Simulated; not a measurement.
# N8, r2SCAN50: a self-consistent calculation at fixed positions

Program: an electronic-structure code (development build), plane waves with its own PAW datasets. The cell is strained, with displaced atoms. It was generated, and needn't be a real material.

## Input

Lengths are in Å, energies in eV and positions fractional. Keys for the starting density, mixing and convergence are left out.

```yaml
crystal:
  lattice:
    - [5.64915425, 0.00834715, 0.20304547]
    - [0.00834715, 5.57334009, -0.00656838]
    - [0.20304547, -0.00656838, 5.63070245]
  atoms:
    - { symbol: "N", position: [0.05661268, 0.05606496, 0.05651809] }
    - { symbol: "N", position: [0.44554423, 0.94582316, 0.5548785] }
    - { symbol: "N", position: [0.56163154, 0.44410584, 0.96414164] }
    - { symbol: "N", position: [0.94064556, 0.57175367, 0.43945877] }
    - { symbol: "N", position: [0.93938701, 0.95225991, 0.93975085] }
    - { symbol: "N", position: [0.5517023, 0.04751951, 0.45230464] }
    - { symbol: "N", position: [0.43879147, 0.55700224, 0.05709158] }
    - { symbol: "N", position: [0.0482856, 0.4616893, 0.54170522] }
kpoints:
  mp_grid: { grid: [2, 2, 2], shift: [0, 0, 0] }
magnetization:
  spin_polarized: false
scf:
  occupations: { method: fermi_dirac }
hamiltonian:
  pseudopotentials: { kind: paw }
  xc: r2scan50
basis:
  ecutwfc: 500
```

## Result

The hybrid ran on the mesh above. Its free energy and density were then corrected to a 3×3×3 mesh, by adding the change that an r2SCAN run showed between the two meshes.

- Free energy: -3072.9519 eV per cell, -384.1190 eV per atom (its zero depends on the PAW datasets)
- Valence electrons: 40
- k-points at the start of the run: 8
- Spin: not polarised

Electrons near each atom are the smooth valence density's integral over a sphere (radii in Å: N 1.02). The spheres may overlap, only waves up to 11 Å⁻¹ are summed, and the values aren't ionic charges.

| Atom | Electrons |
|---|---|
| N 1 | 5.43 |
| N 2 | 6.01 |
| N 3 | 5.75 |
| N 4 | 5.68 |
| N 5 | 5.43 |
| N 6 | 6.01 |
| N 7 | 5.75 |
| N 8 | 5.68 |

Long-wave Fourier components of the smooth valence density, as its integral over the cell times exp(-iG·r), in electrons:

| h k l | d, Å | Re | Im |
|---|---|---|---|
| 1 0 0 | 5.638 | 0.02 | 0.33 |
| 0 0 1 | 5.620 | -0.08 | -0.77 |
| 0 1 0 | 5.573 | 0.21 | 0.85 |
| 1 0 1 | 4.132 | -0.28 | -0.01 |
| 1 1 0 | 3.970 | -0.19 | 0.25 |
| 0 1 -1 | 3.962 | -0.23 | -2.03 |
| 1 -1 0 | 3.958 | -0.35 | -0.41 |
| 0 1 1 | 3.952 | -0.29 | 0.00 |
| 1 0 -1 | 3.844 | 0.09 | 0.00 |
| 1 1 1 | 3.320 | 23.4 | -0.52 |
| 1 -1 1 | 3.318 | 22.9 | 0.39 |
| 1 1 -1 | 3.170 | 22.8 | -0.40 |
| 1 -1 -1 | 3.159 | 22.4 | 0.97 |
| 2 0 0 | 2.819 | 18.3 | 0.51 |

This state isn't known to be the ground state.
